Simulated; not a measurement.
# Cd4P4Se12, r2SCAN: a self-consistent calculation at fixed positions

Program: an electronic-structure code (development build), plane waves with its own PAW datasets. The cell is a crystal's, with a point defect. It was generated, and needn't be a real material. It carries a charge of +2 e.

## Input

Lengths are in Å, energies in eV and positions fractional. Keys for the starting density, mixing and convergence are left out.

```yaml
crystal:
  lattice:
    - [6.815802, 3.670885, -6.578269]
    - [-3.377377, 5.529674, 0.042158]
    - [3.356045, 1.881718, 6.554188]
  atoms:
    - { symbol: Cd, position: [0.160897, 0.515387, 0.16023] }
    - { symbol: P, position: [0.668583, 0.978615, 0.661827] }
    - { symbol: Cd, position: [0.334152, 0.014512, 0.3367] }
    - { symbol: Cd, position: [0.830346, 0.496321, 0.822694] }
    - { symbol: P, position: [0.442991, 0.496525, 0.624885] }
    - { symbol: P, position: [0.938403, 0.990137, 0.118904] }
    - { symbol: Cd, position: [0.051988, 0.994733, 0.893856] }
    - { symbol: P, position: [0.56002, 0.506482, 0.384843] }
    - { symbol: Se, position: [0.24864, 0.64947, 0.512437] }
    - { symbol: Se, position: [0.743884, 0.153134, 0.026546] }
    - { symbol: Se, position: [0.431991, 0.162237, 0.673572] }
    - { symbol: Se, position: [0.901101, 0.662778, 0.177921] }
    - { symbol: Se, position: [0.076198, 0.176676, 0.328486] }
    - { symbol: Se, position: [0.560075, 0.660518, 0.829747] }
    - { symbol: Se, position: [0.259093, 0.865163, 0.001267] }
    - { symbol: Se, position: [0.740315, 0.339504, 0.465232] }
    - { symbol: Se, position: [0.104234, 0.302183, 0.832705] }
    - { symbol: Se, position: [0.582759, 0.803836, 0.322924] }
    - { symbol: Se, position: [0.439726, 0.323694, 0.191035] }
    - { symbol: Se, position: [0.938603, 0.843123, 0.675685] }
kpoints:
  mp_grid: { grid: [2, 3, 3], shift: [0.0, 0.0, 0.0] }
magnetization:
  spin_polarized: false
scf:
  occupations: { method: fermi_dirac, width: 0.0838 }
  lower_state_search: "off"
hamiltonian:
  pseudopotentials: { kind: paw }
  xc: r2scan
total_charge: 2
basis:
  ecutwfc: 500
```

## Result

- Free energy: -101859.5951 eV per cell, -5092.9798 eV per atom (its zero depends on the PAW datasets)
- Energy extrapolated to zero smearing: -101859.4597 eV per cell
- Valence electrons: 290
- k-points at the start of the run: 10
- Spin: not polarised

Electrons near each atom are the smooth valence density's integral over a sphere (radii in Å: Cd 1.40, P 1.39, Se 1.40). The spheres may overlap, only waves up to 11 Å⁻¹ are summed, and the values aren't ionic charges.

| Atom | Electrons |
|---|---|
| Cd 1 | 18.57 |
| P 2 | 3.79 |
| Cd 3 | 18.67 |
| Cd 4 | 18.49 |
| P 5 | 5.09 |
| P 6 | 4.96 |
| Cd 7 | 19.96 |
| P 8 | 5.52 |
| Se 9 | 14.92 |
| Se 10 | 14.86 |
| Se 11 | 14.99 |
| Se 12 | 14.99 |
| Se 13 | 14.99 |
| Se 14 | 15.13 |
| Se 15 | 15.01 |
| Se 16 | 14.98 |
| Se 17 | 15.19 |
| Se 18 | 15.19 |
| Se 19 | 15.20 |
| Se 20 | 15.32 |

Long-wave Fourier components of the smooth valence density, as the integral over the cell of the density times exp(-iG·r), in electrons:

| h k l | d, Å | Re | Im |
|---|---|---|---|
| 1 0 0 | 9.995 | 15.9 | -17.0 |
| 0 0 1 | 7.484 | 17.3 | -8.42 |
| 1 0 -1 | 6.562 | 58.1 | -12.9 |
| 0 1 0 | 6.471 | 1.99 | -2.07 |
| 1 -1 0 | 5.557 | 3.70 | -21.4 |
| 1 0 1 | 5.547 | 10.0 | 16.1 |
| 1 1 0 | 5.316 | 2.32 | -18.2 |
| 2 0 0 | 4.997 | 1.21 | -1.70 |
| 0 1 -1 | 4.948 | 6.97 | 0.84 |
| 0 1 1 | 4.844 | -1.17 | 2.01 |
| 1 -1 -1 | 4.638 | -3.47 | -14.1 |
| 1 1 -1 | 4.578 | -4.65 | -15.5 |
| 2 0 -1 | 4.535 | 6.73 | -28.9 |
| 1 -1 1 | 4.304 | 15.1 | 19.4 |

This state isn't known to be the ground state.
